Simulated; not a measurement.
# GaNi2Zr, a composed functional: a self-consistent calculation at fixed positions

Program: an electronic-structure code (development build), plane waves with its own PAW datasets. The cell is a known structure type with other elements put in, at an estimated volume. It was generated, and needn't be a real material.

## Input

Lengths are in Å, energies in eV and positions fractional. Keys for the starting density, mixing and convergence are left out.

```yaml
crystal:
  lattice:
    - [0.0, 3.021465, 3.021465]
    - [3.021465, 0.0, 3.021465]
    - [3.021465, 3.021465, 0.0]
  atoms:
    - { symbol: Ga, position: [0.0, 0.0, 0.0] }
    - { symbol: Ni, position: [0.25, 0.25, 0.25] }
    - { symbol: Ni, position: [0.75, 0.75, 0.75] }
    - { symbol: Zr, position: [0.5, 0.5, 0.5] }
kpoints:
  mp_grid: { grid: [5, 5, 5], shift: [0.0, 0.0, 0.0] }
magnetization:
  spin_polarized: false
scf:
  occupations: { method: gaussian, width: 0.1255 }
  lower_state_search: "off"
hamiltonian:
  pseudopotentials: { kind: paw }
  xc: { exchange: r2scan, correlation: pbesol }
basis:
  ecutwfc: 500
```

## Result

- Free energy: -19698.8367 eV per cell, -4924.7092 eV per atom (its zero depends on the PAW datasets)
- Energy extrapolated to zero smearing: -19698.8234 eV per cell
- Valence electrons: 61
- k-points at the start of the run: 10
- Spin: not polarised

Electrons near each atom are the smooth valence density's integral over a sphere (radii in Å: Ga 1.40, Ni 1.38, Zr 1.40). The spheres may overlap, only waves up to 11 Å⁻¹ are summed, and the values aren't ionic charges.

| Atom | Electrons |
|---|---|
| Ga 1 | 12.40 |
| Ni 2 | 17.93 |
| Ni 3 | 17.93 |
| Zr 4 | 10.30 |

Long-wave Fourier components of the smooth valence density, as its integral over the cell times exp(-iG·r), in electrons:

| h k l | d, Å | Re | Im |
|---|---|---|---|
| 0 0 1 | 3.489 | 2.90 | 0.00 |
| 0 1 0 | 3.489 | 2.90 | 0.00 |
| 1 0 0 | 3.489 | 2.90 | 0.00 |
| 1 1 1 | 3.489 | 2.90 | 0.00 |
| 0 1 1 | 3.022 | -12.4 | 0.00 |
| 1 0 1 | 3.022 | -12.4 | 0.00 |
| 1 1 0 | 3.022 | -12.4 | 0.00 |
| 0 1 -1 | 2.136 | 32.9 | 0.00 |
| 1 0 -1 | 2.136 | 32.9 | 0.00 |
| 1 1 2 | 2.136 | 32.9 | 0.00 |
| 1 2 1 | 2.136 | 32.9 | 0.00 |
| 1 -1 0 | 2.136 | 32.9 | 0.00 |
| 2 1 1 | 2.136 | 32.9 | 0.00 |
| 0 1 2 | 1.822 | 3.86 | 0.00 |

This state isn't known to be the ground state.
